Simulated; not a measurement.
# Pb2F2Br2, PBE: a self-consistent calculation at fixed positions

Program: an electronic-structure code (development build), plane waves with its own PAW datasets. The cell matches entry 1010469 of the Crystallography Open Database, at 0.989 times its volume per atom.

## Input

Lengths are in Å, energies in eV and positions fractional. Keys for the starting density, mixing and convergence are left out.

```yaml
crystal:
  lattice:
    - [4.164426, 0.0, 0.0]
    - [0.0, 4.164426, 0.0]
    - [0.0, 0.0, 7.561721]
  atoms:
    - { symbol: Pb, position: [0.0, 0.5, 0.195] }
    - { symbol: Pb, position: [0.5, 0.0, 0.805] }
    - { symbol: F, position: [0.0, 0.0, 0.0] }
    - { symbol: F, position: [0.5, 0.5, 0.0] }
    - { symbol: Br, position: [0.0, 0.5, 0.65] }
    - { symbol: Br, position: [0.5, 0.0, 0.35] }
kpoints:
  mp_grid: { grid: [4, 4, 3], shift: [0.0, 0.0, 0.5] }
magnetization:
  spin_polarized: false
scf:
  occupations: { method: methfessel_paxton, width: 0.2556 }
  lower_state_search: "off"
hamiltonian:
  pseudopotentials: { kind: paw }
  xc: pbe
basis:
  ecutwfc: 420
```

## Result

- Free energy: -31000.2614 eV per cell, -5166.7102 eV per atom (its zero depends on the PAW datasets)
- Energy extrapolated to zero smearing: -31000.2614 eV per cell
- Valence electrons: 56
- k-points at the start of the run: 12
- Spin: not polarised

Electrons near each atom are the smooth valence density's integral over a sphere (radii in Å: Pb 1.40, F 0.96, Br 1.40). The spheres may overlap, only waves up to 11 Å⁻¹ are summed, and the values aren't ionic charges.

| Atom | Electrons |
|---|---|
| Pb 1 | 11.75 |
| Pb 2 | 11.75 |
| F 3 | 6.67 |
| F 4 | 6.67 |
| Br 5 | 6.08 |
| Br 6 | 6.08 |

Long-wave Fourier components of the smooth valence density, as its integral over the cell times exp(-iG·r), in electrons:

| h k l | d, Å | Re | Im |
|---|---|---|---|
| 0 0 1 | 7.562 | 14.7 | 0.00 |
| 0 0 2 | 3.781 | -4.38 | 0.00 |
| 0 1 1 | 3.648 | 0.00 | 10.3 |
| 0 1 -1 | 3.648 | 0.00 | -10.3 |
| 1 0 1 | 3.648 | 0.00 | -10.3 |
| 1 0 -1 | 3.648 | 0.00 | 10.3 |
| 1 1 0 | 2.945 | -9.25 | 0.00 |
| 1 -1 0 | 2.945 | -9.25 | 0.00 |
| 0 1 2 | 2.799 | 0.00 | 13.5 |
| 0 1 -2 | 2.799 | 0.00 | -13.5 |
| 1 0 2 | 2.799 | 0.00 | -13.5 |
| 1 0 -2 | 2.799 | 0.00 | 13.5 |
| 1 1 1 | 2.744 | 8.68 | 0.00 |
| 1 1 -1 | 2.744 | 8.68 | 0.00 |

This state isn't known to be the ground state.
